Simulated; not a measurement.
# Sb4Fe4, r2SCAN: a self-consistent calculation at fixed positions

Program: an electronic-structure code (development build), plane waves with its own PAW datasets. The cell is a known structure type with other elements put in, then strained and with its atoms displaced. It was generated, and needn't be a real material.

## Input

Lengths are in Å, energies in eV and positions fractional. Keys for the starting density, mixing and convergence are left out.

```yaml
crystal:
  lattice:
    - [5.318979, 0.009245, -0.077661]
    - [0.009245, 5.264099, -0.013436]
    - [-0.077661, -0.013436, 5.197173]
  atoms:
    - { symbol: Sb, position: [0.842276, 0.841705, 0.858745] }
    - { symbol: Sb, position: [0.656243, 0.139296, 0.352881] }
    - { symbol: Sb, position: [0.318684, 0.662769, 0.152281] }
    - { symbol: Sb, position: [0.185525, 0.312678, 0.685149] }
    - { symbol: Fe, position: [0.106252, 0.120373, 0.108526] }
    - { symbol: Fe, position: [0.396757, 0.882989, 0.600894] }
    - { symbol: Fe, position: [0.630946, 0.319247, 0.875864] }
    - { symbol: Fe, position: [0.867196, 0.657206, 0.356987] }
kpoints:
  mp_grid: { grid: [4, 4, 4], shift: [0.5, 0.5, 0.0] }
magnetization:
  spin_polarized: false
scf:
  occupations: { method: fermi_dirac, width: 0.1002 }
  lower_state_search: "off"
hamiltonian:
  pseudopotentials: { kind: paw }
  xc: r2scan
basis:
  ecutwfc: 500
```

## Result

- Free energy: -43932.8386 eV per cell, -5491.6048 eV per atom (its zero depends on the PAW datasets)
- Energy extrapolated to zero smearing: -43932.6643 eV per cell
- Valence electrons: 124
- k-points at the start of the run: 32
- Spin: not polarised

Electrons near each atom are the smooth valence density's integral over a sphere (radii in Å: Sb 1.40, Fe 1.40). The spheres may overlap, only waves up to 11 Å⁻¹ are summed, and the values aren't ionic charges.

| Atom | Electrons |
|---|---|
| Sb 1 | 13.25 |
| Sb 2 | 13.26 |
| Sb 3 | 13.16 |
| Sb 4 | 13.24 |
| Fe 5 | 15.77 |
| Fe 6 | 15.76 |
| Fe 7 | 15.55 |
| Fe 8 | 15.45 |

Long-wave Fourier components of the smooth valence density, as its integral over the cell times exp(-iG·r), in electrons:

| h k l | d, Å | Re | Im |
|---|---|---|---|
| 1 0 0 | 5.317 | -0.69 | 1.61 |
| 0 1 0 | 5.264 | 10.6 | -1.25 |
| 0 0 1 | 5.195 | 3.38 | -0.71 |
| 1 0 -1 | 3.772 | 5.88 | 8.41 |
| 1 1 0 | 3.747 | -2.33 | 1.23 |
| 1 -1 0 | 3.735 | -0.13 | -4.90 |
| 0 1 -1 | 3.707 | -10.7 | -10.8 |
| 0 1 1 | 3.688 | 7.02 | -8.19 |
| 1 0 1 | 3.662 | 9.02 | -9.43 |
| 1 1 -1 | 3.075 | 23.3 | 8.54 |
| 1 -1 -1 | 3.057 | 19.3 | -4.06 |
| 1 -1 1 | 3.008 | 18.7 | 4.92 |
| 1 1 1 | 3.005 | 22.6 | -3.65 |
| 2 0 0 | 2.659 | -13.1 | 0.07 |

This state isn't known to be the ground state.
